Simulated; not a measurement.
# Ba3In2O6, revPBE: a self-consistent calculation at fixed positions

Program: an electronic-structure code (development build), plane waves with its own PAW datasets. The cell is a known structure type with other elements put in, at an estimated volume, with no exact symmetry. It was generated, and needn't be a real material.

## Input

Lengths are in Å, energies in eV and positions fractional. Keys for the starting density, mixing and convergence are left out.

```yaml
crystal:
  lattice:
    - [0.03825669, 4.15978197, 0.01123978]
    - [4.20393019, 0.03825669, 0.07155146]
    - [1.9356351, 2.06988666, -10.84947358]
  atoms:
    - { symbol: Ba, position: [0.492143, 0.522196, 0.007321] }
    - { symbol: Ba, position: [0.297256, 0.335614, 0.378575] }
    - { symbol: Ba, position: [0.615897, 0.659337, 0.639308] }
    - { symbol: In, position: [0.084657, 0.062755, 0.801083] }
    - { symbol: In, position: [0.892314, 0.956397, 0.200549] }
    - { symbol: O, position: [0.612369, 0.0821, 0.832269] }
    - { symbol: O, position: [0.099374, 0.611192, 0.830487] }
    - { symbol: O, position: [0.410895, 0.845614, 0.174059] }
    - { symbol: O, position: [0.911534, 0.446061, 0.152899] }
    - { symbol: O, position: [0.182119, 0.207837, 0.612593] }
    - { symbol: O, position: [0.802786, 0.820643, 0.3774] }
kpoints:
  mp_grid: { grid: [5, 4, 2], shift: [0.5, 0.0, 0.0] }
magnetization:
  spin_polarized: false
scf:
  occupations: { method: fermi_dirac, width: 0.0718 }
  lower_state_search: "off"
hamiltonian:
  pseudopotentials: { kind: paw }
  xc: revpbe
basis:
  ecutwfc: 420
```

## Result

- Free energy: -32495.5074 eV per cell, -2954.1370 eV per atom (its zero depends on the PAW datasets)
- Energy extrapolated to zero smearing: -32495.5074 eV per cell
- Valence electrons: 92
- k-points at the start of the run: 22
- Spin: not polarised

Electrons near each atom are the smooth valence density's integral over a sphere (radii in Å: Ba 1.40, In 1.40, O 0.95). The spheres may overlap, only waves up to 11 Å⁻¹ are summed, and the values aren't ionic charges.

| Atom | Electrons |
|---|---|
| Ba 1 | 7.48 |
| Ba 2 | 7.39 |
| Ba 3 | 7.39 |
| In 4 | 12.13 |
| In 5 | 11.90 |
| O 6 | 5.70 |
| O 7 | 5.73 |
| O 8 | 5.66 |
| O 9 | 5.67 |
| O 10 | 5.64 |
| O 11 | 5.67 |

Long-wave Fourier components of the smooth valence density, as its integral over the cell times exp(-iG·r), in electrons:

| h k l | d, Å | Re | Im |
|---|---|---|---|
| 0 0 1 | 10.886 | 7.55 | 0.17 |
| 0 0 2 | 5.443 | -21.3 | -0.55 |
| 0 1 0 | 4.152 | 8.59 | 2.71 |
| 0 1 1 | 4.100 | 7.47 | 3.37 |
| 1 0 0 | 4.089 | 8.34 | -0.22 |
| 1 0 1 | 4.082 | 10.5 | 1.74 |
| 0 1 -1 | 3.691 | -7.80 | 1.74 |
| 0 0 3 | 3.629 | -16.3 | -2.04 |
| 1 0 -1 | 3.616 | -9.13 | 1.95 |
| 1 0 2 | 3.601 | -10.6 | 0.29 |
| 0 1 2 | 3.584 | -14.4 | 1.56 |
| 0 1 -2 | 3.076 | -16.5 | -5.72 |
| 1 0 -2 | 3.015 | -14.2 | -3.11 |
| 1 0 3 | 3.000 | -15.6 | -1.89 |

This state isn't known to be the ground state.
